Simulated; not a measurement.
# Sr2SbMnO6, PBEsol: a self-consistent calculation at fixed positions

Program: an electronic-structure code (development build), plane waves with its own PAW datasets. The cell is a slab in vacuum. It was generated, and needn't be a real material.

## Input

Lengths are in Å, energies in eV and positions fractional. Keys for the starting density, mixing and convergence are left out.

```yaml
crystal:
  lattice:
    - [5.380749, 0.0, 0.0]
    - [2.540916, 4.85499, 0.0]
    - [0.0, 0.0, 20.73921505]
  atoms:
    - { symbol: Sr, position: [0.499076, 0.369384, 0.5830996] }
    - { symbol: Sr, position: [0.128126, 0.1019, 0.47783075] }
    - { symbol: Sb, position: [0.742811, 0.798126, 0.52858397] }
    - { symbol: Mn, position: [0.440574, 0.47534, 0.40985158] }
    - { symbol: O, position: [0.623101, 0.069294, 0.47271321] }
    - { symbol: O, position: [0.95108, 0.422645, 0.57528835] }
    - { symbol: O, position: [0.990813, 0.904145, 0.59014842] }
    - { symbol: O, position: [0.483614, 0.910936, 0.58615091] }
    - { symbol: O, position: [0.607882, 0.554027, 0.48381998] }
    - { symbol: O, position: [0.173407, 0.584032, 0.4855319] }
kpoints:
  mp_grid: { grid: [4, 4, 1], shift: [0.5, 0.5, 0.0] }
magnetization:
  spin_polarized: false
scf:
  occupations: { method: gaussian, width: 0.1425 }
  lower_state_search: "off"
hamiltonian:
  pseudopotentials: { kind: paw }
  xc: pbesol
efield:
  axis: 3
  dipole_correction: true
  amplitude: -0.02
basis:
  ecutwfc: 420
```

## Result

- Free energy: -20619.5703 eV per cell, -2061.9570 eV per atom (its zero depends on the PAW datasets)
- Energy extrapolated to zero smearing: -20619.4268 eV per cell
- Valence electrons: 86
- k-points at the start of the run: 8
- Spin: not polarised

Electrons near each atom are the smooth valence density's integral over a sphere (radii in Å: Sr 1.40, Sb 1.40, Mn 1.40, O 0.95). The spheres may overlap, only waves up to 11 Å⁻¹ are summed, and the values aren't ionic charges.

| Atom | Electrons |
|---|---|
| Sr 1 | 8.07 |
| Sr 2 | 8.06 |
| Sb 3 | 14.74 |
| Mn 4 | 14.29 |
| O 5 | 5.80 |
| O 6 | 5.52 |
| O 7 | 5.45 |
| O 8 | 5.80 |
| O 9 | 5.66 |
| O 10 | 5.53 |

Long-wave Fourier components of the smooth valence density, as the integral over the cell of the density times exp(-iG·r), in electrons:

| h k l | d, Å | Re | Im |
|---|---|---|---|
| 0 0 1 | 20.739 | -78.5 | 5.14 |
| 0 0 2 | 10.370 | 58.7 | -8.60 |
| 0 0 3 | 6.913 | -33.1 | 9.21 |
| 0 0 4 | 5.185 | 9.51 | -6.85 |
| 0 1 0 | 4.855 | -8.59 | 5.77 |
| 1 0 0 | 4.767 | -14.7 | 5.70 |
| 0 1 1 | 4.727 | 4.10 | 1.02 |
| 0 1 -1 | 4.727 | 9.97 | -12.8 |
| 1 0 1 | 4.646 | 7.32 | -0.50 |
| 1 0 -1 | 4.646 | 17.7 | -11.6 |
| 1 1 0 | 4.644 | 2.47 | 9.36 |
| 1 1 1 | 4.532 | 1.37 | -15.3 |
| 1 1 -1 | 4.532 | -2.89 | -0.83 |
| 0 1 2 | 4.397 | 2.42 | -5.04 |

This state isn't known to be the ground state. Spin polarisation was switched off, and a magnetic state may lie much lower.
